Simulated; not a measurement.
# Ba2LaNbF6, r2SCAN: a self-consistent calculation at fixed positions

Program: an electronic-structure code (development build), plane waves with its own PAW datasets. The cell is a known structure type with other elements put in, at an estimated volume. It was generated, and needn't be a real material.

## Input

Lengths are in Å, energies in eV and positions fractional. Keys for the starting density, mixing and convergence are left out.

```yaml
crystal:
  lattice:
    - [1.829128, 3.173395, 5.150529]
    - [1.829128, -3.173395, 5.150529]
    - [3.658424, 0.0, -5.150529]
  atoms:
    - { symbol: Ba, position: [0.2524, 0.2524, 0.7546] }
    - { symbol: Ba, position: [0.7476, 0.7476, 0.2454] }
    - { symbol: La, position: [0.0, 0.0, 0.0] }
    - { symbol: Nb, position: [0.5, 0.5, 0.5] }
    - { symbol: F, position: [0.281, 0.281, 0.356] }
    - { symbol: F, position: [0.719, 0.719, 0.644] }
    - { symbol: F, position: [0.274, 0.758, 0.7323] }
    - { symbol: F, position: [0.242, 0.726, 0.2677] }
    - { symbol: F, position: [0.726, 0.242, 0.2677] }
    - { symbol: F, position: [0.758, 0.274, 0.7323] }
kpoints:
  mp_grid: { grid: [4, 4, 4], shift: [0.0, 0.0, 0.0] }
magnetization:
  spin_polarized: false
scf:
  occupations: { method: methfessel_paxton, width: 0.0555 }
  lower_state_search: "off"
hamiltonian:
  pseudopotentials: { kind: paw }
  xc: r2scan
basis:
  ecutwfc: 500
```

## Result

- Free energy: -27623.6950 eV per cell, -2762.3695 eV per atom (its zero depends on the PAW datasets)
- Energy extrapolated to zero smearing: -27623.6953 eV per cell
- Valence electrons: 86
- k-points at the start of the run: 24
- Spin: not polarised

Electrons near each atom are the smooth valence density's integral over a sphere (radii in Å: Ba 1.40, La 1.40, Nb 1.40, F 0.96). The spheres may overlap, only waves up to 11 Å⁻¹ are summed, and the values aren't ionic charges.

| Atom | Electrons |
|---|---|
| Ba 1 | 7.39 |
| Ba 2 | 7.39 |
| La 3 | 8.36 |
| Nb 4 | 11.88 |
| F 5 | 6.78 |
| F 6 | 6.78 |
| F 7 | 6.76 |
| F 8 | 6.76 |
| F 9 | 6.76 |
| F 10 | 6.76 |

Long-wave Fourier components of the smooth valence density, as its integral over the cell times exp(-iG·r), in electrons:

| h k l | d, Å | Re | Im |
|---|---|---|---|
| 0 1 0 | 5.177 | -6.65 | 0.00 |
| 1 0 0 | 5.177 | -6.65 | 0.00 |
| 0 0 1 | 5.171 | -13.0 | 0.00 |
| 1 1 -1 | 5.151 | -7.11 | 0.00 |
| 0 1 -1 | 4.478 | 16.0 | 0.00 |
| 1 0 -1 | 4.478 | 16.0 | 0.00 |
| 1 1 0 | 4.474 | 17.4 | 0.00 |
| 1 -1 0 | 3.173 | 8.21 | 0.00 |
| 0 1 1 | 3.170 | 11.7 | 0.00 |
| 1 0 1 | 3.170 | 11.7 | 0.00 |
| 1 2 -1 | 3.160 | 8.33 | 0.00 |
| 2 1 -1 | 3.160 | 8.33 | 0.00 |
| 1 1 -2 | 3.159 | 5.12 | 0.00 |
| 1 -1 1 | 2.705 | -6.64 | 0.00 |

This state isn't known to be the ground state.
